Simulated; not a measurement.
# FeGe4O9, a composed functional +U: a self-consistent calculation at fixed positions

Program: an electronic-structure code (development build), plane waves with its own PAW datasets. The cell is a known structure type with other elements put in, then strained and with its atoms displaced. It was generated, and needn't be a real material.

## Input

Lengths are in Å, energies in eV and positions fractional. Keys for the starting density, mixing and convergence are left out.

```yaml
crystal:
  lattice:
    - [3.633497, 5.699987, 0.007328]
    - [3.641915, -5.705375, -0.002965]
    - [5.33327, -0.00773, -4.159899]
  atoms:
    - { symbol: Fe, position: [0.004569, 0.014803, 0.995257] }
    - { symbol: Ge, position: [0.319801, 0.703706, 0.980583] }
    - { symbol: O, position: [0.859974, 0.721388, 0.504015] }
    - { symbol: O, position: [0.291064, 0.143657, 0.47823] }
    - { symbol: Ge, position: [0.610847, 0.197098, 0.324548] }
    - { symbol: Ge, position: [0.799669, 0.384121, 0.706835] }
    - { symbol: O, position: [0.770007, 0.251491, 0.995832] }
    - { symbol: Ge, position: [0.988608, 0.011655, 0.518341] }
    - { symbol: O, position: [0.160419, 0.308521, 0.14958] }
    - { symbol: O, position: [0.683252, 0.848422, 0.847269] }
    - { symbol: O, position: [0.432683, 0.083992, 0.849544] }
    - { symbol: O, position: [0.935781, 0.563164, 0.131722] }
    - { symbol: O, position: [0.488118, 0.851041, 0.643682] }
    - { symbol: O, position: [0.171408, 0.527059, 0.340088] }
kpoints:
  mp_grid: { grid: [4, 4, 4], shift: [0.0, 0.0, 0.0] }
magnetization:
  spin_polarized: false
scf:
  occupations: { method: fermi_dirac }
  lower_state_search: "off"
hamiltonian:
  pseudopotentials: { kind: paw }
  xc: { exchange: { b88: 0.33, rpbe: 0.67 }, correlation: pbe }
  hubbard:
    projectors: all-electron-ortho-atomic
    sites: [{ species: Fe, l: d, u_eff: 4.52 }]
basis:
  ecutwfc: 420
```

## Result

- Free energy: -26803.4507 eV per cell, -1914.5322 eV per atom (its zero depends on the PAW datasets)
- Energy extrapolated to zero smearing: -26803.4459 eV per cell
- Valence electrons: 126
- k-points at the start of the run: 36
- Spin: not polarised

Electrons near each atom are the smooth valence density's integral over a sphere (radii in Å: Fe 1.40, Ge 1.40, O 0.95). The spheres may overlap, only waves up to 11 Å⁻¹ are summed, and the values aren't ionic charges.

| Atom | Electrons |
|---|---|
| Fe 1 | 14.47 |
| Ge 2 | 16.44 |
| O 3 | 5.73 |
| O 4 | 5.92 |
| Ge 5 | 14.87 |
| Ge 6 | 14.54 |
| O 7 | 5.91 |
| Ge 8 | 15.76 |
| O 9 | 5.83 |
| O 10 | 6.00 |
| O 11 | 5.73 |
| O 12 | 5.84 |
| O 13 | 6.02 |
| O 14 | 5.81 |

Eigenvalues of the Hubbard occupation matrices (for one spin):

- Fe 1 3d: 0.06 0.10 1.00 1.00 1.00

Long-wave Fourier components of the smooth valence density, as its integral over the cell times exp(-iG·r), in electrons:

| h k l | d, Å | Re | Im |
|---|---|---|---|
| 0 1 1 | 5.712 | -13.5 | 15.8 |
| 1 -1 0 | 5.703 | -10.4 | -0.28 |
| 1 0 1 | 5.702 | -10.7 | -14.7 |
| 1 0 0 | 4.169 | 14.7 | 7.24 |
| 0 1 0 | 4.168 | 17.0 | -9.37 |
| 0 0 1 | 4.163 | 6.49 | 3.41 |
| 1 1 1 | 3.370 | 35.2 | -2.48 |
| 1 -1 -1 | 3.365 | -6.68 | 14.0 |
| 1 -1 1 | 3.360 | -7.66 | 12.7 |
| 1 -2 -1 | 3.296 | 10.1 | -5.60 |
| 1 1 2 | 3.296 | 6.24 | 0.38 |
| 2 -1 1 | 3.290 | 6.52 | -6.06 |
| 0 2 1 | 2.902 | -21.7 | 2.50 |
| 2 0 1 | 2.900 | -21.5 | 0.86 |

This state isn't known to be the ground state.
